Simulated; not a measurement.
# Cs2Cl6Th, r2SCAN: a self-consistent calculation at fixed positions

Program: an electronic-structure code (development build), plane waves with its own PAW datasets. The cell is a crystal's, with a point defect. It was generated, and needn't be a real material.

## Input

Lengths are in Å, energies in eV and positions fractional. Keys for the starting density, mixing and convergence are left out.

```yaml
crystal:
  lattice:
    - [7.976565, -0.054133, 0.140605]
    - [-4.035163, 6.576447, -0.032527]
    - [0.111502, 0.034591, 6.095923]
  atoms:
    - { symbol: Cs, position: [0.999557, 0.995628, 0.047325] }
    - { symbol: Cl, position: [0.188971, 0.826727, 0.284593] }
    - { symbol: Cl, position: [0.153298, 0.362128, 0.271491] }
    - { symbol: Cl, position: [0.613899, 0.810495, 0.271767] }
    - { symbol: Cl, position: [0.792131, 0.152247, 0.75461] }
    - { symbol: Cl, position: [0.364263, 0.147235, 0.747089] }
    - { symbol: Cl, position: [0.83469, 0.631902, 0.733755] }
    - { symbol: Th, position: [0.311466, 0.664034, 0.76823] }
    - { symbol: Cs, position: [0.662559, 0.338346, 0.235951] }
kpoints:
  mp_grid: { grid: [3, 3, 3], shift: [0.5, 0.0, 0.0] }
magnetization:
  spin_polarized: false
scf:
  occupations: { method: cold, width: 0.0121 }
  lower_state_search: "off"
hamiltonian:
  pseudopotentials: { kind: paw }
  xc: r2scan
basis:
  ecutwfc: 500
```

## Result

- Free energy: -31129.6647 eV per cell, -3458.8516 eV per atom (its zero depends on the PAW datasets)
- Energy extrapolated to zero smearing: -31129.6647 eV per cell
- Valence electrons: 72
- k-points at the start of the run: 14
- Spin: not polarised

Electrons near each atom are the smooth valence density's integral over a sphere (radii in Å: Cs 1.40, Cl 1.28, Th 1.40). The spheres may overlap, only waves up to 11 Å⁻¹ are summed, and the values aren't ionic charges.

| Atom | Electrons |
|---|---|
| Cs 1 | 6.82 |
| Cl 2 | 6.14 |
| Cl 3 | 6.16 |
| Cl 4 | 6.14 |
| Cl 5 | 6.14 |
| Cl 6 | 6.15 |
| Cl 7 | 6.14 |
| Th 8 | 8.07 |
| Cs 9 | 6.67 |

Long-wave Fourier components of the smooth valence density, as its integral over the cell times exp(-iG·r), in electrons:

| h k l | d, Å | Re | Im |
|---|---|---|---|
| 1 -1 0 | 6.853 | -2.65 | 0.29 |
| 1 0 0 | 6.767 | 2.08 | -2.06 |
| 0 1 0 | 6.549 | 3.35 | 2.72 |
| 0 0 1 | 6.093 | 4.32 | -0.26 |
| 1 0 1 | 4.613 | 3.30 | -0.84 |
| 1 -1 1 | 4.611 | 7.07 | -3.34 |
| 1 -1 -1 | 4.498 | 1.98 | 3.73 |
| 0 1 1 | 4.487 | 4.81 | -1.40 |
| 1 0 -1 | 4.447 | 5.12 | 2.13 |
| 0 1 -1 | 4.435 | 4.21 | -1.08 |
| 2 -1 0 | 3.986 | 6.75 | 1.77 |
| 1 -2 0 | 3.852 | 5.69 | -0.31 |
| 1 1 0 | 3.806 | 5.28 | -0.24 |
| 2 -2 0 | 3.427 | -15.4 | -1.07 |

This state isn't known to be the ground state.
